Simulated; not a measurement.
# Cu2F4, PBE +U: a self-consistent calculation at fixed positions

Program: an electronic-structure code (development build), plane waves with its own PAW datasets. The cell is strained, with displaced atoms. It was generated, and needn't be a real material.

## Input

Lengths are in Å, energies in eV and positions fractional. Keys for the starting density, mixing and convergence are left out.

```yaml
crystal:
  lattice:
    - [3.44637, -0.015095, -0.014185]
    - [-0.020843, 4.679821, 0.047717]
    - [0.541228, 0.045488, 4.735093]
  atoms:
    - { symbol: Cu, position: [0.988369, 0.002034, 0.002876] }
    - { symbol: Cu, position: [0.474504, 0.52673, 0.509823] }
    - { symbol: F, position: [0.945907, 0.313284, 0.278482] }
    - { symbol: F, position: [0.553752, 0.800071, 0.191531] }
    - { symbol: F, position: [0.046731, 0.720183, 0.709073] }
    - { symbol: F, position: [0.476783, 0.212228, 0.787206] }
kpoints:
  mp_grid: { grid: [5, 4, 4], shift: [0.0, 0.5, 0.0] }
magnetization:
  spin_polarized: true
scf:
  occupations: { method: fermi_dirac, width: 0.0147 }
hamiltonian:
  pseudopotentials: { kind: paw }
  xc: pbe
  hubbard: { projectors: atomic, sites: [{ species: Cu, l: d, u_eff: 6.74 }] }
basis:
  ecutwfc: 420
```

## Result

- Free energy: -16479.5801 eV per cell, -2746.5967 eV per atom (its zero depends on the PAW datasets)
- Energy extrapolated to zero smearing: -16479.5801 eV per cell
- Valence electrons: 66
- k-points at the start of the run: 40
- Spin: collinear
- Total spin moment of the cell: about 0.0 μB

Electrons near each atom are the smooth valence density's integral over a sphere (radii in Å: Cu 1.40, F 0.96). The spheres may overlap, only waves up to 11 Å⁻¹ are summed, and the values aren't ionic charges. The spin moments are the program's own, from other spheres that don't overlap.

| Atom | Electrons | Spin moment, μB |
|---|---|---|
| Cu 1 | 18.52 | -0.75 |
| Cu 2 | 18.45 | 0.75 |
| F 3 | 6.67 | -0.01 |
| F 4 | 6.71 | -0.01 |
| F 5 | 6.70 | 0.01 |
| F 6 | 6.68 | 0.01 |

Long-wave Fourier components of the smooth valence density, as its integral over the cell times exp(-iG·r), in electrons:

| h k l | d, Å | Re | Im |
|---|---|---|---|
| 0 0 1 | 4.737 | 1.05 | 0.85 |
| 0 1 0 | 4.679 | 0.04 | 2.75 |
| 1 0 0 | 3.425 | -0.03 | 0.04 |
| 0 1 1 | 3.363 | 31.0 | -2.88 |
| 0 1 -1 | 3.296 | 31.4 | -2.12 |
| 1 0 1 | 2.933 | 28.7 | 2.25 |
| 1 -1 0 | 2.779 | 20.6 | 4.92 |
| 1 1 0 | 2.749 | 22.7 | 1.40 |
| 1 0 -1 | 2.642 | 16.4 | 5.16 |
| 1 1 1 | 2.488 | -18.9 | 2.53 |
| 1 -1 1 | 2.481 | 18.3 | -1.01 |
| 0 0 2 | 2.368 | 9.37 | -3.75 |
| 0 2 0 | 2.340 | 9.27 | -2.29 |
| 1 -1 -1 | 2.320 | -14.1 | -2.96 |

This state isn't known to be the ground state.
